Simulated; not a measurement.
# BaNiYb2O5, LDA: a self-consistent calculation at fixed positions

Program: an electronic-structure code (development build), plane waves with its own PAW datasets. The cell is a known structure type with other elements put in, at an estimated volume. It was generated, and needn't be a real material.

## Input

Lengths are in Å, energies in eV and positions fractional. Keys for the starting density, mixing and convergence are left out.

```yaml
crystal:
  lattice:
    - [0.0, 5.671822, 0.0]
    - [3.704308, 0.0, 0.0]
    - [1.852154, 2.835911, -5.572661]
  atoms:
    - { symbol: Ba, position: [0.0, 0.0, 0.0] }
    - { symbol: Ni, position: [0.5, 0.5, 0.0] }
    - { symbol: Yb, position: [0.7029, 0.2029, 0.5942] }
    - { symbol: Yb, position: [0.2971, 0.7971, 0.4058] }
    - { symbol: O, position: [0.112, 0.352, 0.296] }
    - { symbol: O, position: [0.592, 0.352, 0.296] }
    - { symbol: O, position: [0.888, 0.648, 0.704] }
    - { symbol: O, position: [0.408, 0.648, 0.704] }
    - { symbol: O, position: [0.5, 0.0, 0.0] }
kpoints:
  mp_grid: { grid: [4, 5, 3], shift: [0.0, 0.5, 0.5] }
magnetization:
  spin_polarized: false
scf:
  occupations: { method: gaussian, width: 0.1647 }
  lower_state_search: "off"
hamiltonian:
  pseudopotentials: { kind: paw }
  xc: lda
basis:
  ecutwfc: 420
```

## Result

- Free energy: -41460.7832 eV per cell, -4606.7537 eV per atom (its zero depends on the PAW datasets)
- Energy extrapolated to zero smearing: -41460.6686 eV per cell
- Valence electrons: 106
- k-points at the start of the run: 31
- Spin: not polarised

Electrons near each atom are the smooth valence density's integral over a sphere (radii in Å: Ba 1.40, Ni 1.38, Yb 1.40, O 0.95). The spheres may overlap, only waves up to 11 Å⁻¹ are summed, and the values aren't ionic charges.

| Atom | Electrons |
|---|---|
| Ba 1 | 7.38 |
| Ni 2 | 18.28 |
| Yb 3 | 22.27 |
| Yb 4 | 22.27 |
| O 5 | 5.63 |
| O 6 | 5.63 |
| O 7 | 5.63 |
| O 8 | 5.63 |
| O 9 | 5.76 |

Long-wave Fourier components of the smooth valence density, as its integral over the cell times exp(-iG·r), in electrons:

| h k l | d, Å | Re | Im |
|---|---|---|---|
| 0 0 1 | 5.573 | -12.3 | 0.00 |
| 1 0 0 | 5.055 | -27.7 | 0.00 |
| 1 0 1 | 5.055 | -27.7 | 0.00 |
| 0 1 0 | 3.515 | -6.44 | 0.00 |
| 0 1 1 | 3.515 | -6.44 | 0.00 |
| 1 0 2 | 3.108 | 12.5 | 0.00 |
| 1 0 -1 | 3.108 | 12.5 | 0.00 |
| 1 1 1 | 3.101 | -19.7 | 0.00 |
| 1 -1 0 | 3.101 | -19.7 | 0.00 |
| 2 0 1 | 2.836 | 34.9 | 0.00 |
| 0 0 2 | 2.786 | 17.7 | 0.00 |
| 1 1 0 | 2.710 | 36.7 | 0.00 |
| 1 1 2 | 2.710 | 36.7 | 0.00 |
| 1 -1 1 | 2.710 | 36.7 | 0.00 |

This state isn't known to be the ground state.
